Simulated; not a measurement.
# OsMgBa2O6, PBE +U with spin-orbit coupling: a self-consistent calculation at fixed positions

Program: an electronic-structure code (development build), plane waves with its own PAW datasets. The cell is a known structure type with other elements put in, at an estimated volume. It was generated, and needn't be a real material.

## Input

Lengths are in Å, energies in eV and positions fractional. Keys for the starting density, mixing and convergence are left out.

```yaml
crystal:
  lattice:
    - [0.0, 4.04260255, 4.04260255]
    - [4.04260255, 0.0, 4.04260255]
    - [4.04260255, 4.04260255, 0.0]
  atoms:
    - { symbol: Os, position: [0.0, 0.0, 0.0] }
    - { symbol: Mg, position: [0.5, 0.5, 0.5] }
    - { symbol: Ba, position: [0.25, 0.25, 0.25] }
    - { symbol: Ba, position: [0.75, 0.75, 0.75] }
    - { symbol: O, position: [0.759733671, 0.240266329, 0.240266329] }
    - { symbol: O, position: [0.240266329, 0.759733671, 0.759733671] }
    - { symbol: O, position: [0.240266329, 0.759733671, 0.240266329] }
    - { symbol: O, position: [0.759733671, 0.240266329, 0.759733671] }
    - { symbol: O, position: [0.240266329, 0.240266329, 0.759733671] }
    - { symbol: O, position: [0.759733671, 0.759733671, 0.240266329] }
kpoints:
  mp_grid: { grid: [4, 4, 4], shift: [0.0, 0.0, 0.0] }
magnetization:
  noncollinear: true
  spin_orbit: true
scf:
  occupations: { method: fermi_dirac }
hamiltonian:
  pseudopotentials: { kind: paw_fr }
  xc: pbe
  hubbard:
    projectors: all-electron-ortho-atomic
    sites: [{ species: Os, l: d, u_eff: 2.99 }]
    double_counting: amf
basis:
  ecutwfc: 420
```

## Result

- Free energy: -28658.7069 eV per cell, -2865.8707 eV per atom (its zero depends on the PAW datasets)
- Energy extrapolated to zero smearing: -28658.6190 eV per cell
- Valence electrons: 82
- k-points at the start of the run: 8
- Spin: spinor wavefunctions, with every site's spin moment under 0.01 μB

Electrons near each atom are the smooth valence density's integral over a sphere (radii in Å: Os 1.40, Mg 1.40, Ba 1.40, O 0.95). The spheres may overlap, only waves up to 11 Å⁻¹ are summed, and the values aren't ionic charges.

| Atom | Electrons |
|---|---|
| Os 1 | 15.66 |
| Mg 2 | 9.55 |
| Ba 3 | 7.42 |
| Ba 4 | 7.42 |
| O 5 | 5.71 |
| O 6 | 5.71 |
| O 7 | 5.71 |
| O 8 | 5.71 |
| O 9 | 5.71 |
| O 10 | 5.71 |

Eigenvalues of the Hubbard occupation matrices (spin and orbital together):

- Os 1 5d: 0.44 0.44 0.44 0.44 0.44 0.44 0.78 0.78 0.78 0.78

Long-wave Fourier components of the smooth valence density, as its integral over the cell times exp(-iG·r), in electrons:

| h k l | d, Å | Re | Im |
|---|---|---|---|
| 0 0 1 | 4.668 | 5.76 | 0.00 |
| 0 1 0 | 4.668 | 5.76 | 0.00 |
| 1 0 0 | 4.668 | 5.76 | 0.00 |
| 1 1 1 | 4.668 | 5.76 | 0.00 |
| 0 1 1 | 4.043 | 18.9 | 0.00 |
| 1 0 1 | 4.043 | 18.9 | 0.00 |
| 1 1 0 | 4.043 | 18.9 | 0.00 |
| 1 2 1 | 2.859 | 13.0 | 0.00 |
| 2 1 1 | 2.859 | 13.0 | 0.00 |
| 0 1 -1 | 2.859 | 13.0 | 0.00 |
| 1 0 -1 | 2.859 | 13.0 | 0.00 |
| 1 1 2 | 2.859 | 13.0 | 0.00 |
| 1 -1 0 | 2.859 | 13.0 | 0.00 |
| 0 1 2 | 2.438 | 0.04 | 0.00 |

A later search on this cell and these settings reached a state 18 meV per atom lower, so the state above isn't the ground state.
